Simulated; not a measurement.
# Pd2CeGa3, a composed functional: a self-consistent calculation at fixed positions

Program: an electronic-structure code (development build), plane waves with its own PAW datasets. The cell matches entry 1527129 of the Crystallography Open Database, at 0.997 times its volume per atom.

## Input

Lengths are in Å, energies in eV and positions fractional. Keys for the starting density, mixing and convergence are left out.

```yaml
crystal:
  lattice:
    - [5.390496, 0.0, 0.0]
    - [-2.695248, 4.668311, 0.0]
    - [0.0, 0.0, 4.249068]
  atoms:
    - { symbol: Pd, position: [0.3333, 0.6667, 0.0] }
    - { symbol: Pd, position: [0.6666, 0.3333, 0.0] }
    - { symbol: Ce, position: [0.0, 0.0, 0.0] }
    - { symbol: Ga, position: [0.5, 0.0, 0.5] }
    - { symbol: Ga, position: [0.5, 0.5, 0.5] }
    - { symbol: Ga, position: [0.0, 0.5, 0.5] }
kpoints:
  mp_grid: { grid: [2, 2, 3], shift: [0, 0, 0] }
magnetization:
  spin_polarized: false
scf:
  occupations: { method: fermi_dirac }
hamiltonian:
  pseudopotentials: { kind: paw }
  xc:
    exchange: pbe
    correlation: pbe
    exx: { coeff: 0.214, omega: 0.265 }
basis:
  ecutwfc: 420
```

## Result

The hybrid ran on the mesh above. Its free energy and density were then corrected to a 4×4×4 mesh, by adding the change that a PBE run showed between the two meshes.

- Free energy: -31882.9506 eV per cell, -5313.8251 eV per atom (its zero depends on the PAW datasets)
- Valence electrons: 87
- Spin: not polarised

Electrons near each atom are the smooth valence density's integral over a sphere (radii in Å: Pd 1.40, Ce 1.40, Ga 1.40). The spheres may overlap, only waves up to 11 Å⁻¹ are summed, and the values aren't ionic charges.

| Atom | Electrons |
|---|---|
| Pd 1 | 17.53 |
| Pd 2 | 17.53 |
| Ce 3 | 9.13 |
| Ga 4 | 12.21 |
| Ga 5 | 12.21 |
| Ga 6 | 12.21 |

Long-wave Fourier components of the smooth valence density, as its integral over the cell times exp(-iG·r), in electrons:

| h k l | d, Å | Re | Im |
|---|---|---|---|
| 0 1 0 | 4.668 | -18.1 | 0.00 |
| 1 0 0 | 4.668 | -18.1 | 0.00 |
| 1 -1 0 | 4.668 | -18.1 | 0.00 |
| 0 0 1 | 4.249 | 4.04 | 0.00 |
| 0 1 1 | 3.142 | 2.00 | 0.00 |
| 0 1 -1 | 3.142 | 2.00 | 0.00 |
| 1 0 1 | 3.142 | 1.99 | 0.00 |
| 1 0 -1 | 3.142 | 1.99 | 0.00 |
| 1 -1 1 | 3.142 | 1.99 | 0.00 |
| 1 -1 -1 | 3.142 | 1.99 | 0.00 |
| 1 1 0 | 2.695 | 16.3 | 0.01 |
| 1 -2 0 | 2.695 | 16.3 | 0.01 |
| 2 -1 0 | 2.695 | 16.3 | 0.01 |
| 0 2 0 | 2.334 | 16.7 | 0.00 |

This state isn't known to be the ground state.
